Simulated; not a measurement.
# Hg2O4Br2La2, a composed functional: a self-consistent calculation at fixed positions

Program: an electronic-structure code (development build), plane waves with its own PAW datasets. The cell is a known structure type with other elements put in, at an estimated volume. It was generated, and needn't be a real material.

## Input

Lengths are in Å, energies in eV and positions fractional. Keys for the starting density, mixing and convergence are left out.

```yaml
crystal:
  lattice:
    - [5.688452, 0.0, 0.0]
    - [2.844226, -6.324305, 0.0]
    - [0.0, 0.0, -5.568521]
  atoms:
    - { symbol: Hg, position: [0.0796, 0.8408, 0.75] }
    - { symbol: Hg, position: [0.9204, 0.1592, 0.25] }
    - { symbol: O, position: [0.247, 0.0, 0.0] }
    - { symbol: O, position: [0.753, 0.0, 0.5] }
    - { symbol: O, position: [0.753, 0.0, 0.0] }
    - { symbol: O, position: [0.247, 0.0, 0.5] }
    - { symbol: Br, position: [0.7456, 0.5088, 0.75] }
    - { symbol: Br, position: [0.2544, 0.4912, 0.25] }
    - { symbol: La, position: [0.3943, 0.2114, 0.75] }
    - { symbol: La, position: [0.6057, 0.7886, 0.25] }
kpoints:
  mp_grid: { grid: [4, 3, 3], shift: [0.0, 0.5, 0.0] }
magnetization:
  spin_polarized: false
scf:
  occupations: { method: gaussian, width: 0.1602 }
  lower_state_search: "off"
hamiltonian:
  pseudopotentials: { kind: paw }
  xc: { exchange: pbe, correlation: pbe }
basis:
  ecutwfc: 420
```

## Result

- Free energy: -47969.7941 eV per cell, -4796.9794 eV per atom (its zero depends on the PAW datasets)
- Energy extrapolated to zero smearing: -47969.7858 eV per cell
- Valence electrons: 100
- k-points at the start of the run: 14
- Spin: not polarised

Electrons near each atom are the smooth valence density's integral over a sphere (radii in Å: Hg 1.40, O 0.95, Br 1.40, La 1.40). The spheres may overlap, only waves up to 11 Å⁻¹ are summed, and the values aren't ionic charges.

| Atom | Electrons |
|---|---|
| Hg 1 | 18.59 |
| Hg 2 | 18.59 |
| O 3 | 5.64 |
| O 4 | 5.64 |
| O 5 | 5.64 |
| O 6 | 5.64 |
| Br 7 | 6.08 |
| Br 8 | 6.08 |
| La 9 | 8.21 |
| La 10 | 8.21 |

Long-wave Fourier components of the smooth valence density, as its integral over the cell times exp(-iG·r), in electrons:

| h k l | d, Å | Re | Im |
|---|---|---|---|
| 0 1 0 | 6.324 | 34.7 | 0.00 |
| 1 0 0 | 5.188 | 17.8 | 0.00 |
| 1 1 0 | 5.188 | 17.8 | 0.00 |
| 0 1 1 | 4.179 | -14.4 | 0.00 |
| 0 1 -1 | 4.179 | 14.4 | 0.00 |
| 1 0 1 | 3.796 | 12.8 | 0.00 |
| 1 0 -1 | 3.796 | -12.8 | 0.00 |
| 1 1 1 | 3.796 | -12.8 | 0.00 |
| 1 1 -1 | 3.796 | 12.8 | 0.00 |
| 1 -1 0 | 3.387 | 6.64 | 0.00 |
| 1 2 0 | 3.387 | 6.64 | 0.00 |
| 0 2 0 | 3.162 | 6.20 | 0.00 |
| 1 2 1 | 2.894 | -36.5 | 0.00 |
| 1 2 -1 | 2.894 | 36.5 | 0.00 |

This state isn't known to be the ground state.
